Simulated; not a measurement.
# Al, r2SCAN: a self-consistent calculation at fixed positions

Program: an electronic-structure code (development build), plane waves with its own PAW datasets. The system is an isolated atom, molecule or cluster in a periodic box.

## Input

Lengths are in Å, energies in eV and positions fractional. Keys for the starting density, mixing and convergence are left out.

```yaml
crystal:
  lattice:
    - [8.436448, 0.0, 0.0]
    - [0.0, 11.9657, 0.0]
    - [0.0, 0.0, 10.003267]
  atoms:
    - { symbol: Al, position: [0.872271, 0.059855, 0.000211] }
kpoints:
  mp_grid: { grid: [1, 1, 1], shift: [0.0, 0.0, 0.0] }
magnetization:
  spin_polarized: false
scf:
  occupations: { method: fermi_dirac, width: 0.0277 }
  lower_state_search: "off"
hamiltonian:
  pseudopotentials: { kind: paw }
  xc: r2scan
basis:
  ecutwfc: 500
```

## Result

- Free energy: -536.3632 eV per cell, -536.3632 eV per atom (its zero depends on the PAW datasets)
- Energy extrapolated to zero smearing: -536.3311 eV per cell
- Valence electrons: 3
- k-points at the start of the run: 1
- Spin: not polarised

Electrons near each atom are the smooth valence density's integral over a sphere (radii in Å: Al 1.40). The spheres may overlap, only waves up to 11 Å⁻¹ are summed, and the values aren't ionic charges.

| Atom | Electrons |
|---|---|
| Al 1 | 1.51 |

Long-wave Fourier components of the smooth valence density, as its integral over the cell times exp(-iG·r), in electrons:

| h k l | d, Å | Re | Im |
|---|---|---|---|
| 0 1 0 | 11.966 | 2.42 | -0.96 |
| 0 0 1 | 10.003 | 2.49 | 0.00 |
| 1 0 0 | 8.436 | 1.70 | 1.76 |
| 0 1 1 | 7.675 | 2.02 | -0.80 |
| 0 1 -1 | 7.675 | 2.02 | -0.79 |
| 1 1 0 | 6.895 | 1.94 | 0.88 |
| 1 -1 0 | 6.895 | 0.82 | 1.97 |
| 1 0 1 | 6.449 | 1.42 | 1.47 |
| 1 0 -1 | 6.449 | 1.42 | 1.47 |
| 0 2 0 | 5.983 | 1.26 | -1.18 |
| 1 1 1 | 5.677 | 1.63 | 0.74 |
| 1 1 -1 | 5.677 | 1.63 | 0.74 |
| 1 -1 1 | 5.677 | 0.69 | 1.65 |
| 1 -1 -1 | 5.677 | 0.68 | 1.65 |

This state isn't known to be the ground state.
